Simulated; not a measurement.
# OsZnBa2O6, PBE: a self-consistent calculation at fixed positions

Program: an electronic-structure code (development build), plane waves with its own PAW datasets. The cell is a known structure type with other elements put in, at an estimated volume. It was generated, and needn't be a real material.

## Input

Lengths are in Å, energies in eV and positions fractional. Keys for the starting density, mixing and convergence are left out.

```yaml
crystal:
  lattice:
    - [0.0, 4.00317275, 4.00317275]
    - [4.00317275, 0.0, 4.00317275]
    - [4.00317275, 4.00317275, 0.0]
  atoms:
    - { symbol: Os, position: [0.0, 0.0, 0.0], spin: 2.0 }
    - { symbol: Zn, position: [0.5, 0.5, 0.5] }
    - { symbol: Ba, position: [0.25, 0.25, 0.25] }
    - { symbol: Ba, position: [0.75, 0.75, 0.75] }
    - { symbol: O, position: [0.764789972, 0.235210028, 0.235210028] }
    - { symbol: O, position: [0.235210028, 0.764789972, 0.764789972] }
    - { symbol: O, position: [0.235210028, 0.764789972, 0.235210028] }
    - { symbol: O, position: [0.764789972, 0.235210028, 0.764789972] }
    - { symbol: O, position: [0.235210028, 0.235210028, 0.764789972] }
    - { symbol: O, position: [0.764789972, 0.764789972, 0.235210028] }
kpoints:
  mp_grid: { grid: [4, 4, 4], shift: [0.0, 0.0, 0.0] }
magnetization:
  spin_polarized: true
scf:
  occupations: { method: fermi_dirac, width: 0.084 }
hamiltonian:
  pseudopotentials: { kind: paw }
  xc: pbe
basis:
  ecutwfc: 420
```

## Result

- Free energy: -30011.1877 eV per cell, -3001.1188 eV per atom (its zero depends on the PAW datasets)
- Energy extrapolated to zero smearing: -30011.1339 eV per cell
- Valence electrons: 84
- k-points at the start of the run: 8
- Spin: collinear
- Total spin moment of the cell: about 1.9 μB

Electrons near each atom are the smooth valence density's integral over a sphere (radii in Å: Os 1.40, Zn 1.40, Ba 1.40, O 0.95). The spheres may overlap, only waves up to 11 Å⁻¹ are summed, and the values aren't ionic charges. The spin moments are the program's own, from other spheres that don't overlap.

| Atom | Electrons | Spin moment, μB |
|---|---|---|
| Os 1 | 16.21 | 0.75 |
| Zn 2 | 11.44 | 0.01 |
| Ba 3 | 7.41 | 0.02 |
| Ba 4 | 7.41 | 0.02 |
| O 5 | 5.76 | 0.08 |
| O 6 | 5.76 | 0.08 |
| O 7 | 5.76 | 0.08 |
| O 8 | 5.76 | 0.08 |
| O 9 | 5.76 | 0.08 |
| O 10 | 5.76 | 0.08 |

Long-wave Fourier components of the smooth valence density, as its integral over the cell times exp(-iG·r), in electrons:

| h k l | d, Å | Re | Im |
|---|---|---|---|
| 0 0 1 | 4.622 | 5.04 | 0.00 |
| 0 1 0 | 4.622 | 5.04 | 0.00 |
| 1 0 0 | 4.622 | 5.04 | 0.00 |
| 1 1 1 | 4.622 | 5.04 | 0.00 |
| 0 1 1 | 4.003 | 20.6 | 0.00 |
| 1 0 1 | 4.003 | 20.6 | 0.00 |
| 1 1 0 | 4.003 | 20.6 | 0.00 |
| 0 1 -1 | 2.831 | 14.2 | 0.00 |
| 1 0 -1 | 2.831 | 14.2 | 0.00 |
| 1 1 2 | 2.831 | 14.2 | 0.00 |
| 1 2 1 | 2.831 | 14.2 | 0.00 |
| 1 -1 0 | 2.831 | 14.2 | 0.00 |
| 2 1 1 | 2.831 | 14.2 | 0.00 |
| 0 1 2 | 2.414 | -1.22 | 0.00 |

This state isn't known to be the ground state.
